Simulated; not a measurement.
# W4Hf2, r2SCAN: a self-consistent calculation at fixed positions

Program: an electronic-structure code (development build), plane waves with its own PAW datasets. The cell matches entry 1537906 of the Crystallography Open Database, at 1.027 times its volume per atom.

## Input

Lengths are in Å, energies in eV and positions fractional. Keys for the starting density, mixing and convergence are left out.

```yaml
crystal:
  lattice:
    - [0.0, 3.818946, 3.818946]
    - [3.818946, 0.0, 3.818946]
    - [3.818946, 3.818946, 0.0]
  atoms:
    - { symbol: W, position: [0.625, 0.625, 0.625] }
    - { symbol: W, position: [0.125, 0.625, 0.625] }
    - { symbol: W, position: [0.625, 0.625, 0.125] }
    - { symbol: W, position: [0.625, 0.125, 0.625] }
    - { symbol: Hf, position: [0.0, 0.0, 0.0] }
    - { symbol: Hf, position: [0.25, 0.25, 0.25] }
kpoints:
  mp_grid: { grid: [4, 4, 4], shift: [0.0, 0.0, 0.0] }
magnetization:
  spin_polarized: false
scf:
  occupations: { method: cold, width: 0.0287 }
  lower_state_search: "off"
hamiltonian:
  pseudopotentials: { kind: paw }
  xc: r2scan
basis:
  ecutwfc: 500
```

## Result

- Free energy: -73056.3858 eV per cell, -12176.0643 eV per atom (its zero depends on the PAW datasets)
- Energy extrapolated to zero smearing: -73056.3861 eV per cell
- Valence electrons: 108
- k-points at the start of the run: 8
- Spin: not polarised

Electrons near each atom are the smooth valence density's integral over a sphere (radii in Å: W 1.40, Hf 1.40). The spheres may overlap, only waves up to 11 Å⁻¹ are summed, and the values aren't ionic charges.

| Atom | Electrons |
|---|---|
| W 1 | 12.64 |
| W 2 | 12.64 |
| W 3 | 12.64 |
| W 4 | 12.64 |
| Hf 5 | 23.85 |
| Hf 6 | 23.85 |

Long-wave Fourier components of the smooth valence density, as its integral over the cell times exp(-iG·r), in electrons:

| h k l | d, Å | Re | Im |
|---|---|---|---|
| 0 1 0 | 4.410 | 6.69 | -6.69 |
| 1 0 0 | 4.410 | 6.69 | -6.69 |
| 0 0 1 | 4.410 | 6.69 | -6.69 |
| 1 1 1 | 4.410 | 6.69 | 6.69 |
| 1 -1 0 | 2.700 | 32.2 | 0.00 |
| 0 1 -1 | 2.700 | 32.2 | 0.00 |
| 1 0 -1 | 2.700 | 32.2 | 0.00 |
| 1 2 1 | 2.700 | 32.2 | 0.00 |
| 2 1 1 | 2.700 | 32.2 | 0.00 |
| 1 1 2 | 2.700 | 32.2 | 0.00 |
| 1 2 0 | 2.303 | 21.1 | 21.1 |
| 1 -1 1 | 2.303 | 21.1 | -21.1 |
| 1 -1 -1 | 2.303 | 21.1 | 21.1 |
| 2 1 0 | 2.303 | 21.1 | 21.1 |

This state isn't known to be the ground state.
